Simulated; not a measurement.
# Ti6C4Al2H, PBE: a self-consistent calculation at fixed positions

Program: an electronic-structure code (development build), plane waves with its own PAW datasets. The cell is a crystal's, with a point defect. It was generated, and needn't be a real material.

## Input

Lengths are in Å, energies in eV and positions fractional. Keys for the starting density, mixing and convergence are left out.

```yaml
crystal:
  lattice:
    - [1.554451, 2.681102, 0.001093]
    - [-1.559743, 2.684158, -0.050757]
    - [0.316133, -0.174823, 19.401726]
  atoms:
    - { symbol: Ti, position: [0.979567, 0.007225, 0.006146] }
    - { symbol: Ti, position: [0.994033, 0.979028, 0.496099] }
    - { symbol: C, position: [0.252474, 0.361542, 0.562364] }
    - { symbol: C, position: [0.655875, 0.678274, 0.067896] }
    - { symbol: C, position: [0.358948, 0.382152, 0.92809] }
    - { symbol: C, position: [0.667291, 0.639678, 0.428851] }
    - { symbol: Ti, position: [0.333591, 0.273554, 0.13015] }
    - { symbol: Ti, position: [0.662291, 0.685281, 0.629553] }
    - { symbol: Ti, position: [0.285156, 0.379334, 0.353641] }
    - { symbol: Ti, position: [0.689601, 0.664957, 0.87655] }
    - { symbol: Al, position: [0.04326, 0.933168, 0.246597] }
    - { symbol: Al, position: [0.075935, 0.993114, 0.741502] }
    - { symbol: H, position: [0.740738, 0.649097, 0.270736] }
kpoints:
  mp_grid: { grid: [7, 7, 1], shift: [0.0, 0.5, 0.5] }
magnetization:
  spin_polarized: false
scf:
  occupations: { method: fermi_dirac }
  lower_state_search: "off"
hamiltonian:
  pseudopotentials: { kind: paw }
  xc: pbe
basis:
  ecutwfc: 420
```

## Result

- Free energy: -17098.9371 eV per cell, -1315.3029 eV per atom (its zero depends on the PAW datasets)
- Energy extrapolated to zero smearing: -17098.8543 eV per cell
- Valence electrons: 95
- k-points at the start of the run: 25
- Spin: not polarised

Electrons near each atom are the smooth valence density's integral over a sphere (radii in Å: Ti 1.40, C 1.06, Al 1.40, H 0.66). The spheres may overlap, only waves up to 11 Å⁻¹ are summed, and the values aren't ionic charges.

| Atom | Electrons |
|---|---|
| Ti 1 | 11.30 |
| Ti 2 | 11.29 |
| C 3 | 3.84 |
| C 4 | 3.95 |
| C 5 | 3.93 |
| C 6 | 3.73 |
| Ti 7 | 11.21 |
| Ti 8 | 11.08 |
| Ti 9 | 11.01 |
| Ti 10 | 11.30 |
| Al 11 | 2.46 |
| Al 12 | 1.99 |
| H 13 | 0.69 |

Long-wave Fourier components of the smooth valence density, as its integral over the cell times exp(-iG·r), in electrons:

| h k l | d, Å | Re | Im |
|---|---|---|---|
| 0 0 1 | 19.391 | 0.95 | -3.00 |
| 0 0 2 | 9.696 | 22.3 | -0.44 |
| 0 0 3 | 6.464 | 2.57 | 2.56 |
| 0 0 4 | 4.848 | -16.0 | -2.79 |
| 0 0 5 | 3.878 | -6.60 | -0.29 |
| 0 0 6 | 3.232 | 12.5 | 0.57 |
| 0 0 7 | 2.770 | -1.92 | -8.49 |
| 0 1 0 | 2.694 | -3.56 | 2.40 |
| 1 0 0 | 2.691 | -0.48 | 0.86 |
| 0 1 -1 | 2.682 | 15.4 | -2.53 |
| 1 1 0 | 2.682 | -6.65 | 0.12 |
| 1 0 1 | 2.672 | -16.1 | 0.73 |
| 1 1 -1 | 2.664 | -12.4 | -1.40 |
| 1 0 -1 | 2.658 | 11.7 | 2.28 |

This state isn't known to be the ground state.
